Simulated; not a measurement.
# Rb2V2Pb2, PBE with spin-orbit coupling: a self-consistent calculation at fixed positions

Program: an electronic-structure code (development build), plane waves with its own PAW datasets. The cell is a known structure type with other elements put in, at an estimated volume. It was generated, and needn't be a real material.

## Input

Lengths are in Å, energies in eV and positions fractional. Keys for the starting density, mixing and convergence are left out.

```yaml
crystal:
  lattice:
    - [4.772907, 0.0, 0.0]
    - [0.0, 4.772907, 0.0]
    - [0.0, 0.0, 7.682794]
  atoms:
    - { symbol: Rb, position: [0.0, 0.5, 0.6493] }
    - { symbol: Rb, position: [0.5, 0.0, 0.3507] }
    - { symbol: V, position: [0.0, 0.0, 0.0] }
    - { symbol: V, position: [0.5, 0.5, 0.0] }
    - { symbol: Pb, position: [0.0, 0.5, 0.2056] }
    - { symbol: Pb, position: [0.5, 0.0, 0.7944] }
kpoints:
  mp_grid: { grid: [4, 4, 3], shift: [0.0, 0.0, 0.5] }
magnetization:
  noncollinear: true
  spin_orbit: true
scf:
  occupations: { method: gaussian, width: 0.0676 }
hamiltonian:
  pseudopotentials: { kind: paw_fr }
  xc: pbe
basis:
  ecutwfc: 420
```

## Result

- Free energy: -36247.2945 eV per cell, -6041.2158 eV per atom (its zero depends on the PAW datasets)
- Energy extrapolated to zero smearing: -36247.2797 eV per cell
- Valence electrons: 72
- k-points at the start of the run: 12
- Spin: spinor wavefunctions, with every site's spin moment under 0.01 μB

Electrons near each atom are the smooth valence density's integral over a sphere (radii in Å: Rb 1.40, V 1.40, Pb 1.40). The spheres may overlap, only waves up to 11 Å⁻¹ are summed, and the values aren't ionic charges.

| Atom | Electrons |
|---|---|
| Rb 1 | 7.51 |
| Rb 2 | 7.51 |
| V 3 | 11.77 |
| V 4 | 11.77 |
| Pb 5 | 12.27 |
| Pb 6 | 12.27 |

Long-wave Fourier components of the smooth valence density, as its integral over the cell times exp(-iG·r), in electrons:

| h k l | d, Å | Re | Im |
|---|---|---|---|
| 0 0 1 | 7.683 | 21.9 | 0.00 |
| 0 1 1 | 4.054 | 0.00 | 9.68 |
| 0 1 -1 | 4.054 | 0.00 | -9.68 |
| 1 0 1 | 4.054 | 0.00 | -9.68 |
| 1 0 -1 | 4.054 | 0.00 | 9.68 |
| 1 1 0 | 3.375 | -8.61 | 0.00 |
| 1 -1 0 | 3.375 | -8.61 | 0.00 |
| 1 1 1 | 3.090 | 17.8 | 0.00 |
| 1 1 -1 | 3.090 | 17.8 | 0.00 |
| 1 -1 1 | 3.090 | 17.8 | 0.00 |
| 1 -1 -1 | 3.090 | 17.8 | 0.00 |
| 0 1 2 | 2.993 | 0.00 | 15.8 |
| 0 1 -2 | 2.993 | 0.00 | -15.8 |
| 1 0 2 | 2.993 | 0.00 | -15.8 |

This state isn't known to be the ground state.
